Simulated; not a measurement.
# FeSiAg2S4, PBEsol with spin-orbit coupling: a self-consistent calculation at fixed positions

Program: an electronic-structure code (development build), plane waves with its own PAW datasets. The cell is a known structure type with other elements put in, at an estimated volume. It was generated, and needn't be a real material.

## Input

Lengths are in Å, energies in eV and positions fractional. Keys for the starting density, mixing and convergence are left out.

```yaml
crystal:
  lattice:
    - [0.0, 5.540157, 0.0]
    - [5.540157, 0.0, 0.0]
    - [2.770079, 2.770079, -5.28921]
  atoms:
    - { symbol: Fe, position: [0.0, 0.0, 0.0] }
    - { symbol: Si, position: [0.5, 0.5, 0.0] }
    - { symbol: Ag, position: [0.25, 0.75, 0.5] }
    - { symbol: Ag, position: [0.75, 0.25, 0.5] }
    - { symbol: S, position: [0.377, 0.377, 0.736] }
    - { symbol: S, position: [0.623, 0.113, 0.264] }
    - { symbol: S, position: [0.887, 0.887, 0.736] }
    - { symbol: S, position: [0.113, 0.623, 0.264] }
kpoints:
  mp_grid: { grid: [4, 4, 4], shift: [0.0, 0.0, 0.5] }
magnetization:
  noncollinear: true
  spin_orbit: true
scf:
  occupations: { method: fermi_dirac }
hamiltonian:
  pseudopotentials: { kind: paw_fr }
  xc: pbesol
basis:
  ecutwfc: 420
```

## Result

- Free energy: -23658.6351 eV per cell, -2957.3294 eV per atom (its zero depends on the PAW datasets)
- Energy extrapolated to zero smearing: -23658.4908 eV per cell
- Valence electrons: 82
- k-points at the start of the run: 11
- Spin: spinor wavefunctions, with every site's spin moment under 0.01 μB

Electrons near each atom are the smooth valence density's integral over a sphere (radii in Å: Fe 1.40, Si 1.40, Ag 1.40, S 1.32). The spheres may overlap, only waves up to 11 Å⁻¹ are summed, and the values aren't ionic charges.

| Atom | Electrons |
|---|---|
| Fe 1 | 15.48 |
| Si 2 | 3.03 |
| Ag 3 | 18.47 |
| Ag 4 | 18.47 |
| S 5 | 5.44 |
| S 6 | 5.44 |
| S 7 | 5.44 |
| S 8 | 5.44 |

Long-wave Fourier components of the smooth valence density, as its integral over the cell times exp(-iG·r), in electrons:

| h k l | d, Å | Re | Im |
|---|---|---|---|
| 0 0 1 | 5.289 | -17.7 | 0.00 |
| 0 1 0 | 4.908 | 11.9 | 0.00 |
| 0 1 1 | 4.908 | 11.9 | 0.00 |
| 1 0 0 | 4.908 | 11.9 | 0.00 |
| 1 0 1 | 4.908 | 11.9 | 0.00 |
| 1 -1 0 | 3.917 | -14.9 | 0.00 |
| 1 1 1 | 3.917 | -14.9 | 0.00 |
| 1 1 0 | 3.148 | 38.8 | 11.1 |
| 1 1 2 | 3.148 | 38.8 | -11.1 |
| 1 -1 1 | 3.148 | 38.8 | 11.1 |
| 1 -1 -1 | 3.148 | 38.8 | -11.1 |
| 0 1 2 | 2.975 | 10.2 | 0.00 |
| 0 1 -1 | 2.975 | 10.2 | 0.00 |
| 1 0 2 | 2.975 | 10.2 | 0.00 |

A later search on this cell and these settings reached a state 147 meV per atom lower, so the state above isn't the ground state.
